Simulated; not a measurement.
# Se4Cu2O10, PBE +U: a self-consistent calculation at fixed positions

Program: an electronic-structure code (development build), plane waves with its own PAW datasets. The cell matches entry 2211417 of the Crystallography Open Database, at 1.045 times its volume per atom.

## Input

Lengths are in Å, energies in eV and positions fractional. Keys for the starting density, mixing and convergence are left out.

```yaml
crystal:
  lattice:
    - [6.28490182, 2.47090421, 0.0]
    - [6.28490182, -2.47090421, 0.0]
    - [3.03177547, 0.0, -7.52167819]
  atoms:
    - { symbol: Se, position: [0.2044, 0.0754, 0.17017], spin: 0.0 }
    - { symbol: Se, position: [0.9246, 0.7956, 0.32983], spin: 0.0 }
    - { symbol: Se, position: [0.7956, 0.9246, 0.82983], spin: 0.0 }
    - { symbol: Se, position: [0.0754, 0.2044, 0.67017], spin: 0.0 }
    - { symbol: Cu, position: [0.5, 0.5, 0.5], spin: 1.0 }
    - { symbol: Cu, position: [0.5, 0.5, 0.0], spin: 1.0 }
    - { symbol: O, position: [0.882, 0.118, 0.25], spin: 0.0 }
    - { symbol: O, position: [0.118, 0.882, 0.75], spin: 0.0 }
    - { symbol: O, position: [0.4009, 0.8503, 0.3407], spin: 0.0 }
    - { symbol: O, position: [0.1497, 0.5991, 0.1593], spin: 0.0 }
    - { symbol: O, position: [0.5991, 0.1497, 0.6593], spin: 0.0 }
    - { symbol: O, position: [0.8503, 0.4009, 0.8407], spin: 0.0 }
    - { symbol: O, position: [0.3987, 0.8537, 0.0126], spin: 0.0 }
    - { symbol: O, position: [0.1463, 0.6013, 0.4874], spin: 0.0 }
    - { symbol: O, position: [0.6013, 0.1463, 0.9874], spin: 0.0 }
    - { symbol: O, position: [0.8537, 0.3987, 0.5126], spin: 0.0 }
kpoints:
  mp_grid: { grid: [4, 4, 3], shift: [0.5, 0.5, 0.0] }
magnetization:
  spin_polarized: true
scf:
  occupations: { method: fermi_dirac }
  lower_state_search: "off"
hamiltonian:
  pseudopotentials: { kind: paw }
  xc: pbe
  hubbard:
    projectors: all-electron-ortho-atomic
    sites: [{ species: Cu, l: d, u_eff: 4.92 }]
total_charge: -2
basis:
  ecutwfc: 420
```

## Result

- Free energy: -40771.3344 eV per cell, -2548.2084 eV per atom (its zero depends on the PAW datasets)
- Energy extrapolated to zero smearing: -40771.3298 eV per cell
- Valence electrons: 164
- k-points at the start of the run: 16
- Spin: collinear, with every site's spin moment under 0.01 μB

Electrons near each atom are the smooth valence density's integral over a sphere (radii in Å: Se 1.40, Cu 1.40, O 0.95). The spheres may overlap, only waves up to 11 Å⁻¹ are summed, and the values aren't ionic charges.

| Atom | Electrons |
|---|---|
| Se 1 | 16.48 |
| Se 2 | 16.48 |
| Se 3 | 16.48 |
| Se 4 | 16.48 |
| Cu 5 | 19.04 |
| Cu 6 | 19.04 |
| O 7 | 5.73 |
| O 8 | 5.73 |
| O 9 | 5.78 |
| O 10 | 5.78 |
| O 11 | 5.78 |
| O 12 | 5.78 |
| O 13 | 5.77 |
| O 14 | 5.77 |
| O 15 | 5.77 |
| O 16 | 5.77 |

Long-wave Fourier components of the smooth valence density, as its integral over the cell times exp(-iG·r), in electrons:

| h k l | d, Å | Re | Im |
|---|---|---|---|
| 1 1 0 | 5.829 | 35.2 | 0.00 |
| 0 1 0 | 4.550 | 0.21 | 0.00 |
| 1 0 0 | 4.550 | 0.21 | 0.00 |
| 0 1 1 | 4.172 | 31.4 | 0.00 |
| 1 0 1 | 4.172 | -31.4 | 0.00 |
| 1 1 2 | 3.892 | 1.77 | 0.00 |
| 0 0 2 | 3.761 | 7.62 | 0.00 |
| 0 1 -1 | 3.663 | -3.11 | 0.00 |
| 1 0 -1 | 3.663 | 3.11 | 0.00 |
| 1 2 1 | 3.174 | -21.8 | 0.00 |
| 2 1 1 | 3.174 | 21.8 | 0.00 |
| 0 1 2 | 3.132 | -78.7 | 0.00 |
| 1 0 2 | 3.132 | -78.7 | 0.00 |
| 1 2 0 | 3.055 | -53.8 | 0.00 |

This state isn't known to be the ground state.
